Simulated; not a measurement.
# S4TlCo2KNi2, r2SCAN: a self-consistent calculation at fixed positions

Program: an electronic-structure code (development build), plane waves with its own PAW datasets. The cell is a stack of two films. It was generated, and needn't be a real material.

## Input

Lengths are in Å, energies in eV and positions fractional. Keys for the starting density, mixing and convergence are left out.

```yaml
crystal:
  lattice:
    - [3.68468, -0.02115, -0.034646]
    - [1.880055, -6.613722, 0.003625]
    - [-0.07327, -0.024844, 7.863712]
  atoms:
    - { symbol: S, position: [0.155016, 0.076421, 0.376411], spin: 0.98 }
    - { symbol: S, position: [0.565309, 0.319121, 0.063655], spin: 0.98 }
    - { symbol: Tl, position: [0.810724, 0.64154, 0.229201], spin: 0.98 }
    - { symbol: Co, position: [0.482306, 0.298843, 0.330851], spin: 0.98 }
    - { symbol: Co, position: [0.099935, 0.160743, 0.087399], spin: 0.98 }
    - { symbol: S, position: [0.373179, 0.695434, 0.881448], spin: 0.98 }
    - { symbol: S, position: [0.803805, 0.001539, 0.564586], spin: 0.98 }
    - { symbol: K, position: [0.011335, 0.406724, 0.70523], spin: 0.98 }
    - { symbol: Ni, position: [0.715593, 0.934999, 0.834853], spin: 0.98 }
    - { symbol: Ni, position: [0.330728, 0.86726, 0.608279], spin: 0.98 }
kpoints:
  mp_grid: { grid: [5, 3, 3], shift: [0.0, 0.5, 0.0] }
magnetization:
  spin_polarized: true
scf:
  occupations: { method: fermi_dirac, width: 0.0275 }
  lower_state_search: "off"
hamiltonian:
  pseudopotentials: { kind: paw }
  xc: r2scan
basis:
  ecutwfc: 500
```

## Result

- Free energy: -38577.0045 eV per cell, -3857.7004 eV per atom (its zero depends on the PAW datasets)
- Valence electrons: 116
- Spin: collinear
- Total spin moment of the cell: about 4.0 μB

Electrons near each atom are the smooth valence density's integral over a sphere (radii in Å: S 1.32, Tl 1.40, Co 1.39, K 1.40, Ni 1.38). The spheres may overlap, only waves up to 11 Å⁻¹ are summed, and the values aren't ionic charges. The spin moments are the program's own, from other spheres that don't overlap.

| Atom | Electrons | Spin moment, μB |
|---|---|---|
| S 1 | 5.66 | -0.02 |
| S 2 | 5.83 | 0.05 |
| Tl 3 | 11.19 | 0.01 |
| Co 4 | 16.71 | 1.52 |
| Co 5 | 16.91 | 1.58 |
| S 6 | 5.30 | 0.08 |
| S 7 | 6.01 | -0.01 |
| K 8 | 7.88 | 0.00 |
| Ni 9 | 17.50 | 0.72 |
| Ni 10 | 18.30 | -0.07 |

Long-wave Fourier components of the smooth valence density, as its integral over the cell times exp(-iG·r), in electrons:

| h k l | d, Å | Re | Im |
|---|---|---|---|
| 0 0 1 | 7.863 | 0.84 | -0.83 |
| 0 1 0 | 6.603 | 22.6 | -7.04 |
| 0 1 1 | 5.073 | -27.6 | 11.8 |
| 0 1 -1 | 5.040 | 25.8 | -25.7 |
| 0 0 2 | 3.931 | -13.5 | -5.57 |
| 1 1 0 | 3.559 | -7.84 | -6.78 |
| 1 0 0 | 3.538 | -6.38 | -1.63 |
| 0 1 2 | 3.388 | 13.2 | -7.62 |
| 0 1 -2 | 3.368 | 8.34 | -0.37 |
| 0 2 0 | 3.301 | -7.34 | 15.7 |
| 1 1 -1 | 3.263 | -8.21 | 2.02 |
| 1 0 -1 | 3.251 | 14.9 | 10.3 |
| 1 1 1 | 3.223 | -4.52 | -2.58 |
| 1 0 1 | 3.203 | 8.86 | 10.7 |

This state isn't known to be the ground state.
